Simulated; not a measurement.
# Zn4Au2O8, a composed functional: a self-consistent calculation at fixed positions

Program: an electronic-structure code (development build), plane waves with its own PAW datasets. The cell is a known structure type with other elements put in, at an estimated volume. It was generated, and needn't be a real material.

## Input

Lengths are in Å, energies in eV and positions fractional. Keys for the starting density, mixing and convergence are left out.

```yaml
crystal:
  lattice:
    - [0.0, 4.353296, 4.353296]
    - [4.353296, 0.0, 4.353296]
    - [4.353296, 4.353296, 0.0]
  atoms:
    - { symbol: Zn, position: [0.5, 0.5, 0.5] }
    - { symbol: Zn, position: [0.0, 0.5, 0.5] }
    - { symbol: Zn, position: [0.5, 0.5, 0.0] }
    - { symbol: Zn, position: [0.5, 0.0, 0.5] }
    - { symbol: Au, position: [0.875, 0.875, 0.875] }
    - { symbol: Au, position: [0.125, 0.125, 0.125] }
    - { symbol: O, position: [0.25, 0.25, 0.25] }
    - { symbol: O, position: [0.25, 0.75, 0.75] }
    - { symbol: O, position: [0.25, 0.25, 0.75] }
    - { symbol: O, position: [0.75, 0.25, 0.75] }
    - { symbol: O, position: [0.75, 0.25, 0.25] }
    - { symbol: O, position: [0.75, 0.75, 0.75] }
    - { symbol: O, position: [0.25, 0.75, 0.25] }
    - { symbol: O, position: [0.75, 0.75, 0.25] }
kpoints:
  mp_grid: { grid: [4, 4, 4], shift: [0.0, 0.0, 0.0] }
magnetization:
  spin_polarized: false
scf:
  occupations: { method: fermi_dirac }
  lower_state_search: "off"
hamiltonian:
  pseudopotentials: { kind: paw }
  xc: { exchange: r2scan, correlation: pbe }
basis:
  ecutwfc: 500
```

## Result

- Free energy: -44156.9273 eV per cell, -3154.0662 eV per atom (its zero depends on the PAW datasets)
- Energy extrapolated to zero smearing: -44156.7617 eV per cell
- Valence electrons: 134
- k-points at the start of the run: 8
- Spin: not polarised

Electrons near each atom are the smooth valence density's integral over a sphere (radii in Å: Zn 1.40, Au 1.40, O 0.95). The spheres may overlap, only waves up to 11 Å⁻¹ are summed, and the values aren't ionic charges.

| Atom | Electrons |
|---|---|
| Zn 1 | 11.24 |
| Zn 2 | 11.24 |
| Zn 3 | 11.24 |
| Zn 4 | 11.24 |
| Au 5 | 18.66 |
| Au 6 | 18.66 |
| O 7 | 5.74 |
| O 8 | 5.74 |
| O 9 | 5.74 |
| O 10 | 5.74 |
| O 11 | 5.74 |
| O 12 | 5.74 |
| O 13 | 5.74 |
| O 14 | 5.74 |

Long-wave Fourier components of the smooth valence density, as its integral over the cell times exp(-iG·r), in electrons:

| h k l | d, Å | Re | Im |
|---|---|---|---|
| 0 0 1 | 5.027 | 1.47 | 0.00 |
| 0 1 0 | 5.027 | 1.47 | 0.00 |
| 1 0 0 | 5.027 | 1.47 | 0.00 |
| 1 1 1 | 5.027 | -1.47 | 0.00 |
| 0 1 -1 | 3.078 | 23.4 | 0.00 |
| 1 0 -1 | 3.078 | 23.4 | 0.00 |
| 1 1 2 | 3.078 | -23.4 | 0.00 |
| 1 2 1 | 3.078 | -23.4 | 0.00 |
| 1 -1 0 | 3.078 | 23.4 | 0.00 |
| 2 1 1 | 3.078 | -23.4 | 0.00 |
| 0 1 2 | 2.625 | -30.0 | 0.00 |
| 0 2 1 | 2.625 | -30.0 | 0.00 |
| 1 0 2 | 2.625 | -30.0 | 0.00 |
| 1 1 -1 | 2.625 | 30.0 | 0.00 |

This state isn't known to be the ground state.
